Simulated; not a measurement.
# O4I2La4, PBE0: a self-consistent calculation at fixed positions

Program: an electronic-structure code (development build), plane waves with its own PAW datasets. The cell is a known structure type with other elements put in, then strained and with its atoms displaced. It was generated, and needn't be a real material.

## Input

Lengths are in Å, energies in eV and positions fractional. Keys for the starting density, mixing and convergence are left out.

```yaml
crystal:
  lattice:
    - [4.266375, -0.028485, -0.053275]
    - [-2.157857, 3.697034, -0.047368]
    - [-0.214536, -0.344119, 17.164597]
  atoms:
    - { symbol: O, position: [0.600669, 0.277899, 0.996316] }
    - { symbol: O, position: [0.356525, 0.67662, 0.511892] }
    - { symbol: O, position: [0.710055, 0.361169, 0.490983] }
    - { symbol: O, position: [0.300087, 0.607749, 0.991435] }
    - { symbol: I, position: [0.329424, 0.645005, 0.240554] }
    - { symbol: I, position: [0.710218, 0.362535, 0.744075] }
    - { symbol: La, position: [0.072324, 0.05103, 0.118463] }
    - { symbol: La, position: [0.991452, 0.015496, 0.623125] }
    - { symbol: La, position: [0.971934, 0.001701, 0.388803] }
    - { symbol: La, position: [0.013178, 0.003726, 0.88093] }
kpoints:
  mp_grid: { grid: [3, 3, 1], shift: [0, 0, 0] }
magnetization:
  spin_polarized: false
scf:
  occupations: { method: fermi_dirac }
hamiltonian:
  pseudopotentials: { kind: paw }
  xc: pbe0
basis:
  ecutwfc: 420
```

## Result

The hybrid ran on the mesh above. Its free energy and density were then corrected to a 5×5×1 mesh, by adding the change that a PBE run showed between the two meshes.

- Free energy: -42313.0213 eV per cell, -4231.3021 eV per atom (its zero depends on the PAW datasets)
- Valence electrons: 102
- k-points at the start of the run: 5
- Spin: not polarised

Electrons near each atom are the smooth valence density's integral over a sphere (radii in Å: O 0.95, I 1.40, La 1.40). The spheres may overlap, only waves up to 11 Å⁻¹ are summed, and the values aren't ionic charges.

| Atom | Electrons |
|---|---|
| O 1 | 5.34 |
| O 2 | 5.36 |
| O 3 | 5.35 |
| O 4 | 5.35 |
| I 5 | 15.18 |
| I 6 | 15.19 |
| La 7 | 8.06 |
| La 8 | 8.04 |
| La 9 | 7.96 |
| La 10 | 7.99 |

Long-wave Fourier components of the smooth valence density, as its integral over the cell times exp(-iG·r), in electrons:

| h k l | d, Å | Re | Im |
|---|---|---|---|
| 0 0 1 | 17.150 | 0.25 | 1.20 |
| 0 0 2 | 8.575 | -4.36 | -2.58 |
| 0 0 3 | 5.717 | -1.32 | 0.38 |
| 0 0 4 | 4.287 | 21.9 | 8.14 |
| 1 -1 0 | 3.713 | 0.43 | 2.63 |
| 0 1 0 | 3.680 | -4.36 | -3.21 |
| 1 0 0 | 3.668 | 1.85 | -1.36 |
| 1 -1 -1 | 3.630 | -18.2 | 0.44 |
| 0 1 -1 | 3.629 | -16.4 | -2.40 |
| 1 -1 1 | 3.628 | 20.3 | -3.18 |
| 1 0 -1 | 3.618 | 19.8 | -9.74 |
| 0 1 1 | 3.569 | 16.8 | -2.64 |
| 1 0 1 | 3.556 | -23.1 | -3.47 |
| 0 1 -2 | 3.433 | 6.13 | -2.66 |

This state isn't known to be the ground state.
